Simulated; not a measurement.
# GdO, PBE: a self-consistent calculation at fixed positions

Program: an electronic-structure code (development build), plane waves with its own PAW datasets. The cell matches entry 1539084 of the Crystallography Open Database, at 1.013 times its volume per atom.

## Input

Lengths are in Å, energies in eV and positions fractional. Keys for the starting density, mixing and convergence are left out.

```yaml
crystal:
  lattice:
    - [0.0, 2.711333, 2.711333]
    - [2.711333, 0.0, 2.711333]
    - [2.711333, 2.711333, 0.0]
  atoms:
    - { symbol: Gd, position: [0.0, 0.0, 0.0] }
    - { symbol: O, position: [0.25, 0.25, 0.25] }
kpoints:
  mp_grid: { grid: [6, 6, 6], shift: [0.0, 0.0, 0.0] }
magnetization:
  spin_polarized: false
scf:
  occupations: { method: fermi_dirac }
  lower_state_search: "off"
hamiltonian:
  pseudopotentials: { kind: paw }
  xc: pbe
basis:
  ecutwfc: 420
```

## Result

- Free energy: -9895.8884 eV per cell, -4947.9442 eV per atom (its zero depends on the PAW datasets)
- Energy extrapolated to zero smearing: -9895.4923 eV per cell
- Valence electrons: 24
- k-points at the start of the run: 16
- Spin: not polarised

Electrons near each atom are the smooth valence density's integral over a sphere (radii in Å: Gd 1.40, O 0.95). The spheres may overlap, only waves up to 11 Å⁻¹ are summed, and the values aren't ionic charges.

| Atom | Electrons |
|---|---|
| Gd 1 | 15.94 |
| O 2 | 5.65 |

Long-wave Fourier components of the smooth valence density, as its integral over the cell times exp(-iG·r), in electrons:

| h k l | d, Å | Re | Im |
|---|---|---|---|
| 0 1 0 | 3.131 | 11.0 | -4.67 |
| 1 0 0 | 3.131 | 11.0 | -4.67 |
| 0 0 1 | 3.131 | 11.0 | -4.67 |
| 1 1 1 | 3.131 | 11.0 | 4.67 |
| 0 1 1 | 2.711 | 5.45 | 0.00 |
| 1 0 1 | 2.711 | 5.45 | 0.00 |
| 1 1 0 | 2.711 | 5.45 | 0.00 |
| 1 -1 0 | 1.917 | 9.04 | 0.00 |
| 0 1 -1 | 1.917 | 9.04 | 0.00 |
| 1 0 -1 | 1.917 | 9.04 | 0.00 |
| 1 2 1 | 1.917 | 9.04 | 0.00 |
| 2 1 1 | 1.917 | 9.04 | 0.00 |
| 1 1 2 | 1.917 | 9.04 | 0.00 |
| 0 2 1 | 1.635 | 4.53 | 2.12 |

This state isn't known to be the ground state.
